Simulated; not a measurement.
# BaSb2Ru2O8, a composed functional: a self-consistent calculation at fixed positions

Program: an electronic-structure code (development build), plane waves with its own PAW datasets. The cell is a known structure type with other elements put in, at an estimated volume. It was generated, and needn't be a real material.

## Input

Lengths are in Å, energies in eV and positions fractional. Keys for the starting density, mixing and convergence are left out.

```yaml
crystal:
  lattice:
    - [5.197795, 0.0, 0.0]
    - [-2.598897, 4.501427, 0.0]
    - [-2.598897, 1.500476, 8.272324]
  atoms:
    - { symbol: Ba, position: [0.0, 0.0, 0.0] }
    - { symbol: Sb, position: [0.427, 0.573, 0.281] }
    - { symbol: Sb, position: [0.573, 0.427, 0.719] }
    - { symbol: Ru, position: [0.167, 0.833, 0.501] }
    - { symbol: Ru, position: [0.833, 0.167, 0.499] }
    - { symbol: O, position: [0.355, 0.645, 0.065] }
    - { symbol: O, position: [0.645, 0.355, 0.935] }
    - { symbol: O, position: [0.441, 0.215, 0.339] }
    - { symbol: O, position: [0.785, 0.887, 0.339] }
    - { symbol: O, position: [0.113, 0.559, 0.339] }
    - { symbol: O, position: [0.559, 0.785, 0.661] }
    - { symbol: O, position: [0.215, 0.113, 0.661] }
    - { symbol: O, position: [0.887, 0.441, 0.661] }
kpoints:
  mp_grid: { grid: [4, 4, 2], shift: [0.0, 0.0, 0.5] }
magnetization:
  spin_polarized: false
scf:
  occupations: { method: fermi_dirac, width: 0.0666 }
  lower_state_search: "off"
hamiltonian:
  pseudopotentials: { kind: paw }
  xc: { exchange: { rpw86: 0.22, b88: 0.78 }, correlation: pbe }
basis:
  ecutwfc: 420
```

## Result

- Free energy: -35354.3228 eV per cell, -2719.5633 eV per atom (its zero depends on the PAW datasets)
- Energy extrapolated to zero smearing: -35354.2803 eV per cell
- Valence electrons: 120
- k-points at the start of the run: 16
- Spin: not polarised

Electrons near each atom are the smooth valence density's integral over a sphere (radii in Å: Ba 1.40, Sb 1.40, Ru 1.40, O 0.95). The spheres may overlap, only waves up to 11 Å⁻¹ are summed, and the values aren't ionic charges.

| Atom | Electrons |
|---|---|
| Ba 1 | 7.27 |
| Sb 2 | 14.83 |
| Sb 3 | 14.83 |
| Ru 4 | 15.06 |
| Ru 5 | 15.06 |
| O 6 | 5.74 |
| O 7 | 5.74 |
| O 8 | 5.78 |
| O 9 | 5.78 |
| O 10 | 5.78 |
| O 11 | 5.78 |
| O 12 | 5.78 |
| O 13 | 5.78 |

Long-wave Fourier components of the smooth valence density, as its integral over the cell times exp(-iG·r), in electrons:

| h k l | d, Å | Re | Im |
|---|---|---|---|
| 0 0 1 | 8.272 | -34.2 | 0.00 |
| 0 1 0 | 4.429 | -8.02 | 0.00 |
| 1 0 0 | 4.429 | -8.02 | 0.00 |
| 1 -1 -1 | 4.429 | -8.02 | 0.00 |
| 1 0 -1 | 4.232 | 3.80 | 0.00 |
| 0 1 1 | 4.232 | 3.80 | 0.00 |
| 1 -1 0 | 4.232 | 3.80 | 0.00 |
| 0 0 2 | 4.136 | 3.19 | 0.00 |
| 0 1 -1 | 3.643 | -21.0 | 0.00 |
| 1 0 1 | 3.643 | -21.0 | 0.00 |
| 1 -1 -2 | 3.643 | -21.0 | 0.00 |
| 1 -1 1 | 3.334 | 28.2 | 0.00 |
| 0 1 2 | 3.334 | 28.2 | 0.00 |
| 1 0 -2 | 3.334 | 28.2 | 0.00 |

This state isn't known to be the ground state.
